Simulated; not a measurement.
# GeSe4Na3, revPBE: a self-consistent calculation at fixed positions

Program: an electronic-structure code (development build), plane waves with its own PAW datasets. The cell is a known structure type with other elements put in, at an estimated volume. It was generated, and needn't be a real material.

## Input

Lengths are in Å, energies in eV and positions fractional. Keys for the starting density, mixing and convergence are left out.

```yaml
crystal:
  lattice:
    - [-3.741603, 3.741603, 3.741603]
    - [3.741603, -3.741603, 3.741603]
    - [3.741603, 3.741603, -3.741603]
  atoms:
    - { symbol: Ge, position: [0.0, 0.0, 0.0] }
    - { symbol: Se, position: [0.3804, 0.3804, 0.3804] }
    - { symbol: Se, position: [0.6196, 0.0, 0.0] }
    - { symbol: Se, position: [0.0, 0.0, 0.6196] }
    - { symbol: Se, position: [0.0, 0.6196, 0.0] }
    - { symbol: Na, position: [0.0, 0.5, 0.5] }
    - { symbol: Na, position: [0.5, 0.0, 0.5] }
    - { symbol: Na, position: [0.5, 0.5, 0.0] }
kpoints:
  mp_grid: { grid: [4, 4, 4], shift: [0.0, 0.0, 0.0] }
magnetization:
  spin_polarized: false
scf:
  occupations: { method: fermi_dirac }
  lower_state_search: "off"
hamiltonian:
  pseudopotentials: { kind: paw }
  xc: revpbe
basis:
  ecutwfc: 420
```

## Result

- Free energy: -30663.5291 eV per cell, -3832.9411 eV per atom (its zero depends on the PAW datasets)
- Energy extrapolated to zero smearing: -30663.4364 eV per cell
- Valence electrons: 105
- k-points at the start of the run: 8
- Spin: not polarised

Electrons near each atom are the smooth valence density's integral over a sphere (radii in Å: Ge 1.40, Se 1.40, Na 1.40). The spheres may overlap, only waves up to 11 Å⁻¹ are summed, and the values aren't ionic charges.

| Atom | Electrons |
|---|---|
| Ge 1 | 12.89 |
| Se 2 | 14.92 |
| Se 3 | 14.92 |
| Se 4 | 14.92 |
| Se 5 | 14.92 |
| Na 6 | 8.21 |
| Na 7 | 8.21 |
| Na 8 | 8.21 |

Long-wave Fourier components of the smooth valence density, as its integral over the cell times exp(-iG·r), in electrons:

| h k l | d, Å | Re | Im |
|---|---|---|---|
| 0 0 1 | 5.291 | 11.7 | 0.00 |
| 0 1 0 | 5.291 | 11.7 | 0.00 |
| 0 1 -1 | 5.291 | 11.7 | 0.00 |
| 1 0 0 | 5.291 | 11.7 | 0.00 |
| 1 0 -1 | 5.291 | 11.7 | 0.00 |
| 1 -1 0 | 5.291 | 11.7 | 0.00 |
| 1 1 -1 | 3.742 | -3.89 | 0.00 |
| 1 -1 1 | 3.742 | -3.89 | 0.00 |
| 1 -1 -1 | 3.742 | -3.89 | 0.00 |
| 0 2 -1 | 3.055 | -1.39 | -26.1 |
| 1 1 0 | 3.055 | -1.39 | 26.1 |
| 1 1 -2 | 3.055 | -1.39 | 26.1 |
| 2 0 -1 | 3.055 | -1.39 | -26.1 |
| 0 1 1 | 3.055 | -1.39 | 26.1 |

This state isn't known to be the ground state.
